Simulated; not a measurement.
# Fe4Mo4P4, PBE +U: a self-consistent calculation at fixed positions

Program: an electronic-structure code (development build), plane waves with its own PAW datasets. The cell is a known structure type with other elements put in, then strained and with its atoms displaced. It was generated, and needn't be a real material.

## Input

Lengths are in Å, energies in eV and positions fractional. Keys for the starting density, mixing and convergence are left out.

```yaml
crystal:
  lattice:
    - [6.038679, 0.03532, 0.044542]
    - [0.021611, 3.668821, -0.0884]
    - [0.050842, -0.16491, 7.013003]
  atoms:
    - { symbol: Fe, position: [0.141508, 0.216258, 0.576163] }
    - { symbol: Fe, position: [0.340008, 0.758931, 0.046443] }
    - { symbol: Fe, position: [0.658717, 0.285415, 0.969863] }
    - { symbol: Fe, position: [0.816995, 0.790199, 0.48816] }
    - { symbol: Mo, position: [0.022783, 0.221815, 0.169239] }
    - { symbol: Mo, position: [0.440238, 0.715513, 0.673311] }
    - { symbol: Mo, position: [0.532543, 0.237264, 0.313938] }
    - { symbol: Mo, position: [0.952426, 0.757502, 0.789528] }
    - { symbol: P, position: [0.747425, 0.214327, 0.63978] }
    - { symbol: P, position: [0.752678, 0.686295, 0.121595] }
    - { symbol: P, position: [0.260745, 0.251958, 0.877653] }
    - { symbol: P, position: [0.277582, 0.780288, 0.365031] }
kpoints:
  mp_grid: { grid: [3, 5, 3], shift: [0.0, 0.0, 0.0] }
magnetization:
  spin_polarized: false
scf:
  occupations: { method: tetrahedron }
  lower_state_search: "off"
hamiltonian:
  pseudopotentials: { kind: paw }
  xc: pbe
  hubbard:
    projectors: atomic
    sites:
      - { species: Fe, l: d, u_eff: 5.03 }
      - { species: Mo, l: d, u_eff: 3.27 }
basis:
  ecutwfc: 420
```

## Result

- Free energy: -40739.2431 eV per cell, -3394.9369 eV per atom (its zero depends on the PAW datasets)
- Valence electrons: 140
- k-points at the start of the run: 23
- Spin: not polarised

Electrons near each atom are the smooth valence density's integral over a sphere (radii in Å: Fe 1.40, Mo 1.40, P 1.39). The spheres may overlap, only waves up to 11 Å⁻¹ are summed, and the values aren't ionic charges.

| Atom | Electrons |
|---|---|
| Fe 1 | 16.37 |
| Fe 2 | 16.43 |
| Fe 3 | 16.73 |
| Fe 4 | 16.75 |
| Mo 5 | 12.77 |
| Mo 6 | 12.89 |
| Mo 7 | 12.89 |
| Mo 8 | 12.97 |
| P 9 | 5.90 |
| P 10 | 5.77 |
| P 11 | 5.30 |
| P 12 | 5.20 |

Eigenvalues of the Hubbard occupation matrices (for one spin):

- Fe 1 3d: 0.58 0.70 0.81 0.83 0.90
- Fe 2 3d: 0.61 0.68 0.80 0.85 0.90
- Fe 3 3d: 0.68 0.73 0.76 0.84 0.88
- Fe 4 3d: 0.68 0.69 0.80 0.84 0.87
- Mo 5 4d: 0.62 0.68 0.69 0.70 0.76
- Mo 6 4d: 0.64 0.66 0.70 0.72 0.74
- Mo 7 4d: 0.60 0.65 0.70 0.73 0.78
- Mo 8 4d: 0.58 0.66 0.70 0.72 0.73

Long-wave Fourier components of the smooth valence density, as its integral over the cell times exp(-iG·r), in electrons:

| h k l | d, Å | Re | Im |
|---|---|---|---|
| 0 0 1 | 7.006 | -0.11 | 5.16 |
| 1 0 0 | 6.038 | -1.08 | 1.87 |
| 1 0 1 | 4.608 | -10.1 | 4.25 |
| 1 0 -1 | 4.540 | -12.1 | -7.70 |
| 0 1 0 | 3.666 | 4.65 | -0.09 |
| 0 0 2 | 3.503 | 17.4 | -15.0 |
| 0 1 -1 | 3.313 | 5.52 | -1.66 |
| 0 1 1 | 3.186 | -19.3 | -6.08 |
| 1 1 0 | 3.151 | 7.98 | -4.48 |
| 1 -1 0 | 3.116 | 5.25 | 0.48 |
| 1 0 2 | 3.050 | -19.8 | -2.03 |
| 2 0 0 | 3.019 | -0.12 | 2.58 |
| 1 0 -2 | 3.010 | 13.1 | 12.4 |
| 1 1 -1 | 2.910 | 28.1 | -1.47 |

This state isn't known to be the ground state.
